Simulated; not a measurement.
# Ga4NiY2, r2SCAN: a self-consistent calculation at fixed positions

Program: an electronic-structure code (development build), plane waves with its own PAW datasets. The cell is a crystal's, with a point defect. It was generated, and needn't be a real material.

## Input

Lengths are in Å, energies in eV and positions fractional. Keys for the starting density, mixing and convergence are left out.

```yaml
crystal:
  lattice:
    - [4.130878, 0.021367, 0.012689]
    - [2.039448, -5.074351, 0.06553]
    - [-0.020335, 0.077972, -6.568641]
  atoms:
    - { symbol: Ga, position: [0.369674, 0.29242, 0.927195] }
    - { symbol: Ga, position: [0.70744, 0.712053, 0.441238] }
    - { symbol: Ga, position: [0.647708, 0.66384, 0.061681] }
    - { symbol: Ga, position: [0.317943, 0.308942, 0.54665] }
    - { symbol: Ni, position: [0.739178, 0.375491, 0.758119] }
    - { symbol: "Y", position: [0.099111, 0.822292, 0.737346] }
    - { symbol: "Y", position: [0.845206, 0.161926, 0.211489] }
kpoints:
  mp_grid: { grid: [5, 4, 3], shift: [0.0, 0.5, 0.5] }
magnetization:
  spin_polarized: false
scf:
  occupations: { method: fermi_dirac }
  lower_state_search: "off"
hamiltonian:
  pseudopotentials: { kind: paw }
  xc: r2scan
basis:
  ecutwfc: 500
```

## Result

- Free energy: -28727.8974 eV per cell, -4103.9853 eV per atom (its zero depends on the PAW datasets)
- Energy extrapolated to zero smearing: -28727.8290 eV per cell
- Valence electrons: 92
- k-points at the start of the run: 30
- Spin: not polarised

Electrons near each atom are the smooth valence density's integral over a sphere (radii in Å: Ga 1.40, Ni 1.38, Y 1.40). The spheres may overlap, only waves up to 11 Å⁻¹ are summed, and the values aren't ionic charges.

| Atom | Electrons |
|---|---|
| Ga 1 | 12.52 |
| Ga 2 | 12.11 |
| Ga 3 | 12.16 |
| Ga 4 | 12.21 |
| Ni 5 | 18.06 |
| Y 6 | 8.90 |
| Y 7 | 8.94 |

Long-wave Fourier components of the smooth valence density, as its integral over the cell times exp(-iG·r), in electrons:

| h k l | d, Å | Re | Im |
|---|---|---|---|
| 0 0 1 | 6.567 | 1.53 | 17.0 |
| 0 1 0 | 5.084 | -19.2 | -11.9 |
| 0 1 -1 | 4.067 | -14.6 | 7.29 |
| 0 1 1 | 3.975 | 11.7 | -14.1 |
| 1 0 0 | 3.841 | -12.0 | 18.0 |
| 1 1 0 | 3.813 | -1.57 | -5.40 |
| 1 0 1 | 3.320 | 0.83 | 2.35 |
| 1 1 -1 | 3.319 | 12.1 | -14.5 |
| 1 0 -1 | 3.311 | -10.3 | 3.10 |
| 0 0 2 | 3.284 | 2.71 | -0.12 |
| 1 1 1 | 3.277 | 3.73 | 6.57 |
| 0 1 -2 | 2.788 | -5.08 | 8.94 |
| 0 1 2 | 2.729 | -2.08 | 7.43 |
| 1 -1 0 | 2.634 | 21.8 | -13.2 |

This state isn't known to be the ground state.
